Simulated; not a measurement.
# Cu4Zn2Ga2S8, PBE: a self-consistent calculation at fixed positions

Program: an electronic-structure code (development build), plane waves with its own PAW datasets. The cell is a known structure type with other elements put in, then strained and with its atoms displaced. It was generated, and needn't be a real material.

## Input

Lengths are in Å, energies in eV and positions fractional. Keys for the starting density, mixing and convergence are left out.

```yaml
crystal:
  lattice:
    - [7.750021, -0.08342, -0.06324]
    - [-0.071786, 6.430812, 0.064116]
    - [-0.052203, 0.061505, 6.118766]
  atoms:
    - { symbol: Cu, position: [0.241416, 0.165198, 0.324112], spin: 1.0 }
    - { symbol: Cu, position: [0.276203, 0.838195, 0.852466], spin: 1.0 }
    - { symbol: Cu, position: [0.746006, 0.156606, 0.350302], spin: 1.0 }
    - { symbol: Cu, position: [0.748499, 0.816176, 0.839238], spin: 1.0 }
    - { symbol: Zn, position: [0.012265, 0.325678, 0.828812] }
    - { symbol: Zn, position: [0.49445, 0.657907, 0.342148] }
    - { symbol: Ga, position: [0.985992, 0.667693, 0.347375] }
    - { symbol: Ga, position: [0.494677, 0.32973, 0.832173] }
    - { symbol: S, position: [0.990844, 0.368686, 0.461442] }
    - { symbol: S, position: [0.493535, 0.630387, 0.959225] }
    - { symbol: S, position: [0.014734, 0.687525, 0.000331] }
    - { symbol: S, position: [0.495524, 0.309097, 0.493884] }
    - { symbol: S, position: [0.274585, 0.178436, 0.987947] }
    - { symbol: S, position: [0.22725, 0.8197, 0.481643] }
    - { symbol: S, position: [0.73707, 0.159506, 0.985907] }
    - { symbol: S, position: [0.755868, 0.829634, 0.433066] }
kpoints:
  mp_grid: { grid: [3, 3, 3], shift: [0.5, 0.0, 0.5] }
magnetization:
  spin_polarized: true
scf:
  occupations: { method: fermi_dirac }
hamiltonian:
  pseudopotentials: { kind: paw }
  xc: pbe
basis:
  ecutwfc: 420
```

## Result

- Free energy: -47927.2532 eV per cell, -2995.4533 eV per atom (its zero depends on the PAW datasets)
- Energy extrapolated to zero smearing: -47927.0933 eV per cell
- Valence electrons: 174
- k-points at the start of the run: 14
- Spin: collinear, with every site's spin moment under 0.01 μB

Electrons near each atom are the smooth valence density's integral over a sphere (radii in Å: Cu 1.40, Zn 1.40, Ga 1.40, S 1.32). The spheres may overlap, only waves up to 11 Å⁻¹ are summed, and the values aren't ionic charges.

| Atom | Electrons |
|---|---|
| Cu 1 | 18.75 |
| Cu 2 | 18.66 |
| Cu 3 | 18.82 |
| Cu 4 | 18.43 |
| Zn 5 | 11.22 |
| Zn 6 | 11.31 |
| Ga 7 | 12.99 |
| Ga 8 | 12.88 |
| S 9 | 5.61 |
| S 10 | 5.59 |
| S 11 | 5.45 |
| S 12 | 5.56 |
| S 13 | 5.63 |
| S 14 | 5.43 |
| S 15 | 5.39 |
| S 16 | 5.57 |

Long-wave Fourier components of the smooth valence density, as its integral over the cell times exp(-iG·r), in electrons:

| h k l | d, Å | Re | Im |
|---|---|---|---|
| 1 0 0 | 7.748 | -2.98 | -0.78 |
| 0 1 0 | 6.429 | 11.8 | 0.76 |
| 0 0 1 | 6.117 | 0.38 | -1.83 |
| 1 -1 0 | 5.001 | 2.12 | -2.06 |
| 1 1 0 | 4.896 | -3.59 | 1.99 |
| 1 0 -1 | 4.840 | -5.12 | 1.45 |
| 1 0 1 | 4.763 | -4.29 | -10.7 |
| 0 1 1 | 4.476 | -15.5 | 9.24 |
| 0 1 -1 | 4.388 | 18.1 | 14.3 |
| 1 -1 -1 | 3.922 | 3.72 | -0.20 |
| 2 0 0 | 3.874 | -23.9 | 4.01 |
| 1 1 1 | 3.831 | 1.95 | -3.11 |
| 1 -1 1 | 3.824 | 1.53 | -1.11 |
| 1 1 -1 | 3.813 | -3.58 | -3.84 |

This state isn't known to be the ground state.
